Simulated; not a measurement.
# Be8Cu7, PBE +U: a self-consistent calculation at fixed positions

Program: an electronic-structure code (development build), plane waves with its own PAW datasets. The cell is a crystal's, with a point defect. It was generated, and needn't be a real material.

## Input

Lengths are in Å, energies in eV and positions fractional. Keys for the starting density, mixing and convergence are left out.

```yaml
crystal:
  lattice:
    - [5.439483, 0.000239, -0.000665]
    - [0.000239, 5.438688, -0.001569]
    - [-0.000665, -0.001569, 5.441456]
  atoms:
    - { symbol: Be, position: [0.990114, 0.997933, 0.008836] }
    - { symbol: Be, position: [0.980948, 0.497324, 0.010023] }
    - { symbol: Be, position: [0.503273, 0.990189, 0.00914] }
    - { symbol: Be, position: [0.476188, 0.99454, 0.522966] }
    - { symbol: Be, position: [0.506575, 0.507091, 0.983502] }
    - { symbol: Be, position: [0.489197, 0.531385, 0.4878] }
    - { symbol: Be, position: [0.970524, 0.994169, 0.485692] }
    - { symbol: Be, position: [0.978292, 0.498194, 0.479862] }
    - { symbol: Cu, position: [0.236601, 0.284303, 0.238045], spin: 1.0 }
    - { symbol: Cu, position: [0.284637, 0.749308, 0.272054], spin: 1.0 }
    - { symbol: Cu, position: [0.745623, 0.216269, 0.252298], spin: 1.0 }
    - { symbol: Cu, position: [0.761283, 0.242312, 0.752227], spin: 1.0 }
    - { symbol: Cu, position: [0.752235, 0.757197, 0.255483], spin: 1.0 }
    - { symbol: Cu, position: [0.756472, 0.765141, 0.729792], spin: 1.0 }
    - { symbol: Cu, position: [0.235745, 0.243881, 0.729098], spin: 1.0 }
kpoints:
  mp_grid: { grid: [4, 4, 4], shift: [0.0, 0.0, 0.0] }
magnetization:
  spin_polarized: true
scf:
  occupations: { method: fermi_dirac }
hamiltonian:
  pseudopotentials: { kind: paw }
  xc: pbe
  hubbard:
    sites: [{ species: Cu, l: d, u_eff: 2.55 }]
    projectors: all-electron-ortho-atomic
basis:
  ecutwfc: 420
```

## Result

- Free energy: -47115.4515 eV per cell, -3141.0301 eV per atom (its zero depends on the PAW datasets)
- Energy extrapolated to zero smearing: -47115.3617 eV per cell
- Valence electrons: 149
- k-points at the start of the run: 36
- Spin: collinear, with every site's spin moment under 0.01 μB

Electrons near each atom are the smooth valence density's integral over a sphere (radii in Å: Be 1.31, Cu 1.40). The spheres may overlap, only waves up to 11 Å⁻¹ are summed, and the values aren't ionic charges.

| Atom | Electrons |
|---|---|
| Be 1 | 2.02 |
| Be 2 | 1.99 |
| Be 3 | 2.00 |
| Be 4 | 2.09 |
| Be 5 | 1.89 |
| Be 6 | 2.16 |
| Be 7 | 2.25 |
| Be 8 | 2.08 |
| Cu 9 | 18.91 |
| Cu 10 | 19.01 |
| Cu 11 | 19.04 |
| Cu 12 | 18.96 |
| Cu 13 | 19.15 |
| Cu 14 | 18.99 |
| Cu 15 | 18.80 |

Long-wave Fourier components of the smooth valence density, as the integral over the cell of the density times exp(-iG·r), in electrons:

| h k l | d, Å | Re | Im |
|---|---|---|---|
| 0 0 1 | 5.441 | -6.20 | -17.7 |
| 1 0 0 | 5.439 | 0.96 | 18.3 |
| 0 1 0 | 5.439 | 3.85 | -16.1 |
| 0 1 -1 | 3.848 | -17.2 | -6.45 |
| 1 0 -1 | 3.848 | 15.7 | -4.46 |
| 1 0 1 | 3.846 | -15.0 | 5.70 |
| 1 1 0 | 3.846 | -16.4 | 2.80 |
| 1 -1 0 | 3.846 | 16.0 | 15.5 |
| 0 1 1 | 3.846 | 16.0 | -1.64 |
| 1 1 -1 | 3.142 | -2.30 | 14.2 |
| 1 -1 1 | 3.141 | 6.32 | 14.1 |
| 1 -1 -1 | 3.140 | -8.84 | -15.0 |
| 1 1 1 | 3.140 | 4.65 | -13.1 |
| 0 0 2 | 2.721 | -92.3 | -3.58 |

This state isn't known to be the ground state.
